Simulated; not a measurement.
# K2HgO2, r2SCAN: a self-consistent calculation at fixed positions

Program: an electronic-structure code (development build), plane waves with its own PAW datasets. The cell is strained, with displaced atoms. It was generated, and needn't be a real material.

## Input

Lengths are in Å, energies in eV and positions fractional. Keys for the starting density, mixing and convergence are left out.

```yaml
crystal:
  lattice:
    - [-0.091649, 3.843195, -0.012631]
    - [3.844956, -0.091649, 0.050087]
    - [1.78816, 1.898089, -6.960467]
  atoms:
    - { symbol: K, position: [0.356458, 0.365217, 0.339059] }
    - { symbol: K, position: [0.649856, 0.644319, 0.667524] }
    - { symbol: Hg, position: [0.962882, 0.996268, 0.993574] }
    - { symbol: O, position: [0.132911, 0.141476, 0.719024] }
    - { symbol: O, position: [0.881934, 0.792617, 0.281417] }
kpoints:
  mp_grid: { grid: [5, 5, 3], shift: [0.5, 0.5, 0.5] }
magnetization:
  spin_polarized: false
scf:
  occupations: { method: fermi_dirac }
  lower_state_search: "off"
hamiltonian:
  pseudopotentials: { kind: paw }
  xc: r2scan
basis:
  ecutwfc: 500
```

## Result

- Free energy: -18050.3783 eV per cell, -3610.0757 eV per atom (its zero depends on the PAW datasets)
- Energy extrapolated to zero smearing: -18050.3783 eV per cell
- Valence electrons: 50
- k-points at the start of the run: 38
- Spin: not polarised

Electrons near each atom are the smooth valence density's integral over a sphere (radii in Å: K 1.40, Hg 1.40, O 0.95). The spheres may overlap, only waves up to 11 Å⁻¹ are summed, and the values aren't ionic charges.

| Atom | Electrons |
|---|---|
| K 1 | 7.93 |
| K 2 | 7.89 |
| Hg 3 | 18.87 |
| O 4 | 5.66 |
| O 5 | 5.60 |

Long-wave Fourier components of the smooth valence density, as the integral over the cell of the density times exp(-iG·r), in electrons:

| h k l | d, Å | Re | Im |
|---|---|---|---|
| 0 0 1 | 6.977 | 7.68 | 0.85 |
| 0 1 0 | 3.727 | 11.4 | 1.53 |
| 1 0 1 | 3.708 | 15.2 | 3.81 |
| 1 0 0 | 3.697 | 14.0 | 3.15 |
| 0 1 1 | 3.679 | 18.2 | 2.75 |
| 0 0 2 | 3.489 | -0.98 | 1.37 |
| 0 1 -1 | 2.999 | 13.9 | -2.10 |
| 1 0 2 | 2.969 | 13.3 | 3.63 |
| 1 0 -1 | 2.953 | 14.5 | 2.73 |
| 0 1 2 | 2.925 | 15.2 | -0.80 |
| 1 -1 0 | 2.783 | 28.7 | 0.49 |
| 1 1 1 | 2.653 | 27.1 | 3.96 |
| 1 -1 1 | 2.605 | 2.56 | 3.74 |
| 1 -1 -1 | 2.565 | 6.63 | 1.44 |

This state isn't known to be the ground state.
